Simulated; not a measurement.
# Mo2InF8Cs, a composed functional: a self-consistent calculation at fixed positions

Program: an electronic-structure code (development build), plane waves with its own PAW datasets. The cell is a known structure type with other elements put in, at an estimated volume. It was generated, and needn't be a real material.

## Input

Lengths are in Å, energies in eV and positions fractional. Keys for the starting density, mixing and convergence are left out.

```yaml
crystal:
  lattice:
    - [6.104527, 0.0, 0.0]
    - [-3.052264, 5.28668, 0.0]
    - [0.0, 0.0, 8.599383]
  atoms:
    - { symbol: Mo, position: [0.6667, 0.3333, 0.28729] }
    - { symbol: Mo, position: [0.3333, 0.6667, 0.71271] }
    - { symbol: In, position: [0.0, 0.0, 0.5] }
    - { symbol: F, position: [0.6667, 0.3333, 0.0735] }
    - { symbol: F, position: [0.3333, 0.6667, 0.9265] }
    - { symbol: Cs, position: [0.0, 0.0, 0.0] }
    - { symbol: F, position: [0.1627, 0.8373, 0.6445] }
    - { symbol: F, position: [0.1627, 0.3254, 0.6445] }
    - { symbol: F, position: [0.6746, 0.8373, 0.6445] }
    - { symbol: F, position: [0.8373, 0.1627, 0.3555] }
    - { symbol: F, position: [0.3254, 0.1627, 0.3555] }
    - { symbol: F, position: [0.8373, 0.6746, 0.3555] }
kpoints:
  mp_grid: { grid: [4, 4, 2], shift: [0.0, 0.0, 0.5] }
magnetization:
  spin_polarized: false
scf:
  occupations: { method: fermi_dirac }
  lower_state_search: "off"
hamiltonian:
  pseudopotentials: { kind: paw }
  xc: { exchange: r2scan, correlation: pbesol }
basis:
  ecutwfc: 500
```

## Result

- Free energy: -27753.6768 eV per cell, -2312.8064 eV per atom (its zero depends on the PAW datasets)
- Energy extrapolated to zero smearing: -27753.4815 eV per cell
- Valence electrons: 106
- k-points at the start of the run: 10
- Spin: not polarised

Electrons near each atom are the smooth valence density's integral over a sphere (radii in Å: Mo 1.40, In 1.40, F 0.96, Cs 1.40). The spheres may overlap, only waves up to 11 Å⁻¹ are summed, and the values aren't ionic charges.

| Atom | Electrons |
|---|---|
| Mo 1 | 13.51 |
| Mo 2 | 13.51 |
| In 3 | 11.64 |
| F 4 | 6.81 |
| F 5 | 6.81 |
| Cs 6 | 6.67 |
| F 7 | 6.83 |
| F 8 | 6.83 |
| F 9 | 6.83 |
| F 10 | 6.83 |
| F 11 | 6.83 |
| F 12 | 6.83 |

Long-wave Fourier components of the smooth valence density, as its integral over the cell times exp(-iG·r), in electrons:

| h k l | d, Å | Re | Im |
|---|---|---|---|
| 0 0 1 | 8.599 | -23.2 | 0.00 |
| 1 0 0 | 5.287 | 6.43 | 0.00 |
| 0 1 0 | 5.287 | 6.43 | 0.00 |
| 1 -1 0 | 5.287 | 6.42 | 0.00 |
| 1 0 1 | 4.504 | 18.1 | 0.00 |
| 1 0 -1 | 4.504 | -43.0 | 0.00 |
| 0 1 1 | 4.504 | -43.0 | 0.00 |
| 0 1 -1 | 4.504 | 18.1 | 0.00 |
| 1 -1 1 | 4.504 | -43.0 | 0.00 |
| 1 -1 -1 | 4.504 | 18.1 | 0.00 |
| 0 0 2 | 4.300 | -4.92 | 0.00 |
| 1 0 2 | 3.336 | 6.40 | 0.00 |
| 1 0 -2 | 3.336 | 21.9 | 0.00 |
| 0 1 2 | 3.336 | 21.9 | 0.00 |

This state isn't known to be the ground state.
